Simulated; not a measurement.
# Tl2Al2P8, r2SCAN: a self-consistent calculation at fixed positions

Program: an electronic-structure code (development build), plane waves with its own PAW datasets. The cell is a known structure type with other elements put in, at an estimated volume. It was generated, and needn't be a real material.

## Input

Lengths are in Å, energies in eV and positions fractional. Keys for the starting density, mixing and convergence are left out.

```yaml
crystal:
  lattice:
    - [0.0, 5.696093, 0.0]
    - [5.696093, 0.0, 0.0]
    - [2.848046, 2.848046, -7.093805]
  atoms:
    - { symbol: Tl, position: [0.75, 0.25, 0.5] }
    - { symbol: Tl, position: [0.25, 0.75, 0.5] }
    - { symbol: Al, position: [0.0, 0.0, 0.0] }
    - { symbol: Al, position: [0.5, 0.5, 0.0] }
    - { symbol: P, position: [0.2237, 0.2763, 0.0] }
    - { symbol: P, position: [0.2763, 0.7763, 0.0] }
    - { symbol: P, position: [0.7763, 0.7237, 0.0] }
    - { symbol: P, position: [0.7237, 0.2237, 0.0] }
    - { symbol: P, position: [0.1371, 0.1371, 0.7258] }
    - { symbol: P, position: [0.3629, 0.3629, 0.2742] }
    - { symbol: P, position: [0.8629, 0.8629, 0.2742] }
    - { symbol: P, position: [0.6371, 0.6371, 0.7258] }
kpoints:
  mp_grid: { grid: [4, 4, 3], shift: [0.5, 0.5, 0.0] }
magnetization:
  spin_polarized: false
scf:
  occupations: { method: cold, width: 0.2969 }
  lower_state_search: "off"
hamiltonian:
  pseudopotentials: { kind: paw }
  xc: r2scan
basis:
  ecutwfc: 500
```

## Result

- Free energy: -30051.3234 eV per cell, -2504.2770 eV per atom (its zero depends on the PAW datasets)
- Energy extrapolated to zero smearing: -30051.3078 eV per cell
- Valence electrons: 72
- k-points at the start of the run: 16
- Spin: not polarised

Electrons near each atom are the smooth valence density's integral over a sphere (radii in Å: Tl 1.40, Al 1.40, P 1.39). The spheres may overlap, only waves up to 11 Å⁻¹ are summed, and the values aren't ionic charges.

| Atom | Electrons |
|---|---|
| Tl 1 | 11.17 |
| Tl 2 | 11.17 |
| Al 3 | 5.11 |
| Al 4 | 5.11 |
| P 5 | 4.76 |
| P 6 | 4.77 |
| P 7 | 4.76 |
| P 8 | 4.77 |
| P 9 | 4.50 |
| P 10 | 4.50 |
| P 11 | 4.50 |
| P 12 | 4.50 |

Long-wave Fourier components of the smooth valence density, as its integral over the cell times exp(-iG·r), in electrons:

| h k l | d, Å | Re | Im |
|---|---|---|---|
| 0 0 1 | 7.094 | -4.08 | 0.00 |
| 1 -1 0 | 4.028 | -3.98 | 0.00 |
| 1 1 1 | 4.028 | -3.98 | 0.00 |
| 0 0 2 | 3.547 | 18.7 | 0.00 |
| 1 1 0 | 3.502 | 16.5 | 0.00 |
| 1 -1 1 | 3.502 | 16.5 | 0.00 |
| 1 -1 -1 | 3.502 | 16.5 | 0.00 |
| 1 1 2 | 3.502 | 16.5 | 0.00 |
| 0 2 1 | 2.848 | 14.5 | 0.00 |
| 2 0 1 | 2.848 | 14.5 | 0.00 |
| 1 1 -1 | 2.662 | -16.3 | 0.00 |
| 1 -1 2 | 2.662 | -16.3 | 0.00 |
| 1 -1 -2 | 2.662 | -16.3 | 0.00 |
| 1 1 3 | 2.662 | -16.3 | 0.00 |

This state isn't known to be the ground state.
